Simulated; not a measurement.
# NH, r2SCAN: a self-consistent calculation at fixed positions

Program: an electronic-structure code (development build), plane waves with its own PAW datasets. The system is an isolated atom, molecule or cluster in a periodic box.

## Input

Lengths are in Å, energies in eV and positions fractional. Keys for the starting density, mixing and convergence are left out.

```yaml
crystal:
  lattice:
    - [8.991038, 0.0, 0.0]
    - [0.0, 9.457235, 0.0]
    - [0.0, 0.0, 9.453904]
  atoms:
    - { symbol: "N", position: [0.503620526, 0.541753409, 0.46274897], spin: 2.0 }
    - { symbol: H, position: [0.496379474, 0.458246591, 0.53725103] }
kpoints:
  mp_grid: { grid: [1, 1, 1], shift: [0.0, 0.0, 0.0] }
magnetization:
  spin_polarized: true
scf:
  occupations: { method: gaussian, width: 0.0273 }
hamiltonian:
  pseudopotentials: { kind: paw }
  xc: r2scan
basis:
  ecutwfc: 500
```

## Result

- Free energy: -397.2994 eV per cell, -198.6497 eV per atom (its zero depends on the PAW datasets)
- Energy extrapolated to zero smearing: -397.2994 eV per cell
- Valence electrons: 6
- k-points at the start of the run: 1
- Spin: collinear
- Total spin moment of the cell: about 2.0 μB

Electrons near each atom are the smooth valence density's integral over a sphere (radii in Å: N 1.02, H 0.66). The spheres may overlap, only waves up to 11 Å⁻¹ are summed, and the values aren't ionic charges. The spin moments are the program's own, from other spheres that don't overlap.

| Atom | Electrons | Spin moment, μB |
|---|---|---|
| N 1 | 4.47 | 0.55 |
| H 2 | 0.91 | -0.01 |

Long-wave Fourier components of the smooth valence density, as its integral over the cell times exp(-iG·r), in electrons:

| h k l | d, Å | Re | Im |
|---|---|---|---|
| 0 1 0 | 9.457 | -5.51 | 1.13 |
| 0 0 1 | 9.454 | -5.55 | -1.01 |
| 1 0 0 | 8.991 | -5.69 | 0.10 |
| 0 1 1 | 6.686 | 5.45 | -0.12 |
| 0 1 -1 | 6.686 | 4.74 | -1.95 |
| 1 1 0 | 6.516 | 5.19 | -1.15 |
| 1 -1 0 | 6.516 | 5.26 | 0.97 |
| 1 0 1 | 6.515 | 5.30 | 0.86 |
| 1 0 -1 | 6.515 | 5.24 | -1.04 |
| 1 1 1 | 5.365 | -5.18 | 0.20 |
| 1 1 -1 | 5.365 | -4.45 | 1.92 |
| 1 -1 1 | 5.365 | -4.57 | -1.77 |
| 1 -1 -1 | 5.365 | -5.19 | -0.02 |
| 0 2 0 | 4.729 | 4.26 | -1.85 |

This state isn't known to be the ground state.
